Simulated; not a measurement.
# Si2Ho, a composed functional: a self-consistent calculation at fixed positions

Program: an electronic-structure code (development build), plane waves with its own PAW datasets. The cell is a known structure type with other elements put in, at an estimated volume. It was generated, and needn't be a real material.

## Input

Lengths are in Å, energies in eV and positions fractional. Keys for the starting density, mixing and convergence are left out.

```yaml
crystal:
  lattice:
    - [3.750498, 0.0, 0.0]
    - [-1.875249, 3.248027, 0.0]
    - [0.0, 0.0, 4.358625]
  atoms:
    - { symbol: Si, position: [0.3333, 0.6667, 0.5] }
    - { symbol: Si, position: [0.6666, 0.3333, 0.5] }
    - { symbol: Ho, position: [0.0, 0.0, 0.0] }
kpoints:
  mp_grid: { grid: [6, 6, 4], shift: [0.0, 0.0, 0.5] }
magnetization:
  spin_polarized: false
scf:
  occupations: { method: fermi_dirac }
  lower_state_search: "off"
hamiltonian:
  pseudopotentials: { kind: paw }
  xc:
    exchange: { pbe: { weight: 1.0, kappa: 0.869, mu: 0.2626 } }
    correlation: { pbe: { weight: 1.0, beta: 0.0679 } }
basis:
  ecutwfc: 420
```

## Result

- Free energy: -12659.1104 eV per cell, -4219.7035 eV per atom (its zero depends on the PAW datasets)
- Energy extrapolated to zero smearing: -12658.8124 eV per cell
- Valence electrons: 29
- k-points at the start of the run: 26
- Spin: not polarised

Electrons near each atom are the smooth valence density's integral over a sphere (radii in Å: Si 1.40, Ho 1.40). The spheres may overlap, only waves up to 11 Å⁻¹ are summed, and the values aren't ionic charges.

| Atom | Electrons |
|---|---|
| Si 1 | 4.04 |
| Si 2 | 4.04 |
| Ho 3 | 19.06 |

Long-wave Fourier components of the smooth valence density, as its integral over the cell times exp(-iG·r), in electrons:

| h k l | d, Å | Re | Im |
|---|---|---|---|
| 0 0 1 | 4.359 | 12.2 | 0.00 |
| 0 1 0 | 3.248 | 12.9 | 0.00 |
| 1 0 0 | 3.248 | 12.9 | 0.00 |
| 1 -1 0 | 3.248 | 12.9 | 0.00 |
| 0 1 1 | 2.604 | 12.9 | 0.00 |
| 0 1 -1 | 2.604 | 12.9 | 0.00 |
| 1 0 1 | 2.604 | 12.9 | 0.00 |
| 1 0 -1 | 2.604 | 12.9 | 0.00 |
| 1 -1 1 | 2.604 | 12.9 | 0.00 |
| 1 -1 -1 | 2.604 | 12.9 | 0.00 |
| 0 0 2 | 2.179 | 10.8 | 0.00 |
| 1 1 0 | 1.875 | 8.50 | 0.00 |
| 1 -2 0 | 1.875 | 8.50 | 0.00 |
| 2 -1 0 | 1.875 | 8.50 | 0.00 |

This state isn't known to be the ground state.
